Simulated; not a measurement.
# SnCsAu, PBE: a self-consistent calculation at fixed positions

Program: an electronic-structure code (development build), plane waves with its own PAW datasets. The cell is a known structure type with other elements put in, at an estimated volume, with no exact symmetry. It was generated, and needn't be a real material.

## Input

Lengths are in Å, energies in eV and positions fractional. Keys for the starting density, mixing and convergence are left out.

```yaml
crystal:
  lattice:
    - [-0.06368699, 3.76499197, 3.76500925]
    - [3.59335535, 0.05418516, 3.6471371]
    - [3.64003435, 3.69379781, 0.00750717]
  atoms:
    - { symbol: Sn, position: [0.986415, 0.012739, 0.008831] }
    - { symbol: Cs, position: [0.49054, 0.495813, 0.52288] }
    - { symbol: Au, position: [0.254848, 0.258705, 0.260144] }
kpoints:
  mp_grid: { grid: [4, 4, 4], shift: [0.5, 0.5, 0.0] }
magnetization:
  spin_polarized: false
scf:
  occupations: { method: fermi_dirac }
  lower_state_search: "off"
hamiltonian:
  pseudopotentials: { kind: paw }
  xc: pbe
basis:
  ecutwfc: 420
```

## Result

- Free energy: -24843.4941 eV per cell, -8281.1647 eV per atom (its zero depends on the PAW datasets)
- Energy extrapolated to zero smearing: -24843.4315 eV per cell
- Valence electrons: 42
- k-points at the start of the run: 32
- Spin: not polarised

Electrons near each atom are the smooth valence density's integral over a sphere (radii in Å: Sn 1.40, Cs 1.40, Au 1.40). The spheres may overlap, only waves up to 11 Å⁻¹ are summed, and the values aren't ionic charges.

| Atom | Electrons |
|---|---|
| Sn 1 | 12.06 |
| Cs 2 | 6.76 |
| Au 3 | 17.78 |

Long-wave Fourier components of the smooth valence density, as its integral over the cell times exp(-iG·r), in electrons:

| h k l | d, Å | Re | Im |
|---|---|---|---|
| 1 0 0 | 4.351 | 4.81 | -14.4 |
| 1 1 1 | 4.251 | 7.50 | 14.5 |
| 0 0 1 | 4.242 | 4.39 | -14.7 |
| 0 1 0 | 4.170 | 4.46 | -15.6 |
| 1 0 1 | 3.701 | 0.06 | 1.22 |
| 1 1 0 | 3.700 | 0.03 | 1.57 |
| 0 1 1 | 3.647 | -0.05 | -0.15 |
| 2 1 1 | 2.662 | 19.7 | -1.60 |
| 1 0 -1 | 2.637 | 19.5 | 1.79 |
| 1 -1 0 | 2.603 | 19.2 | 1.49 |
| 1 1 2 | 2.593 | 19.0 | -3.30 |
| 0 1 -1 | 2.573 | 19.0 | 0.26 |
| 1 2 1 | 2.559 | 18.7 | -2.99 |
| 2 1 0 | 2.269 | 5.78 | 8.83 |

This state isn't known to be the ground state.
